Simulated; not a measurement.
# Yb2Ru2Al4, a composed functional: a self-consistent calculation at fixed positions

Program: an electronic-structure code (development build), plane waves with its own PAW datasets. The cell is a known structure type with other elements put in, then strained and with its atoms displaced. It was generated, and needn't be a real material.

## Input

Lengths are in Å, energies in eV and positions fractional. Keys for the starting density, mixing and convergence are left out.

```yaml
crystal:
  lattice:
    - [4.008773, -0.004063, 0.00742]
    - [2.009359, -4.879995, 0.020854]
    - [-0.012532, 0.023661, -6.779379]
  atoms:
    - { symbol: Yb, position: [0.441309, 0.124447, 0.752554] }
    - { symbol: Yb, position: [0.561599, 0.867374, 0.251861] }
    - { symbol: Ru, position: [0.718376, 0.572717, 0.746636] }
    - { symbol: Ru, position: [0.286318, 0.42498, 0.246624] }
    - { symbol: Al, position: [0.153138, 0.697047, 0.945576] }
    - { symbol: Al, position: [0.849015, 0.296211, 0.445163] }
    - { symbol: Al, position: [0.853949, 0.298051, 0.044701] }
    - { symbol: Al, position: [0.146469, 0.700221, 0.559273] }
kpoints:
  mp_grid: { grid: [5, 4, 3], shift: [0.5, 0.5, 0.0] }
magnetization:
  spin_polarized: false
scf:
  occupations: { method: gaussian, width: 0.1082 }
  lower_state_search: standard
hamiltonian:
  pseudopotentials: { kind: paw }
  xc: { exchange: r2scan, correlation: pbesol }
basis:
  ecutwfc: 500
```

## Result

- Free energy: -41604.2335 eV per cell, -5200.5292 eV per atom (its zero depends on the PAW datasets)
- Energy extrapolated to zero smearing: -41604.2141 eV per cell
- Valence electrons: 92
- k-points at the start of the run: 30
- Spin: not polarised

Electrons near each atom are the smooth valence density's integral over a sphere (radii in Å: Yb 1.40, Ru 1.40, Al 1.40). The spheres may overlap, only waves up to 11 Å⁻¹ are summed, and the values aren't ionic charges.

| Atom | Electrons |
|---|---|
| Yb 1 | 22.23 |
| Yb 2 | 22.21 |
| Ru 3 | 15.69 |
| Ru 4 | 15.62 |
| Al 5 | 2.56 |
| Al 6 | 2.51 |
| Al 7 | 2.53 |
| Al 8 | 2.55 |

Long-wave Fourier components of the smooth valence density, as its integral over the cell times exp(-iG·r), in electrons:

| h k l | d, Å | Re | Im |
|---|---|---|---|
| 0 0 1 | 6.779 | 0.17 | 0.19 |
| 0 1 0 | 4.878 | 2.44 | 0.53 |
| 0 1 -1 | 3.973 | -15.0 | -1.20 |
| 0 1 1 | 3.946 | 15.1 | -0.06 |
| 1 1 0 | 3.711 | -36.6 | -0.48 |
| 1 0 0 | 3.705 | -36.5 | 0.38 |
| 0 0 2 | 3.390 | -54.2 | 0.11 |
| 1 1 -1 | 3.263 | -5.27 | 0.96 |
| 1 0 -1 | 3.252 | 6.94 | -0.87 |
| 1 0 1 | 3.250 | -7.08 | -0.41 |
| 1 1 1 | 3.247 | 5.11 | 0.23 |
| 0 1 -2 | 2.793 | -5.98 | -1.79 |
| 0 1 2 | 2.774 | -5.71 | 0.80 |
| 1 2 0 | 2.528 | 0.37 | -0.42 |

This state isn't known to be the ground state.
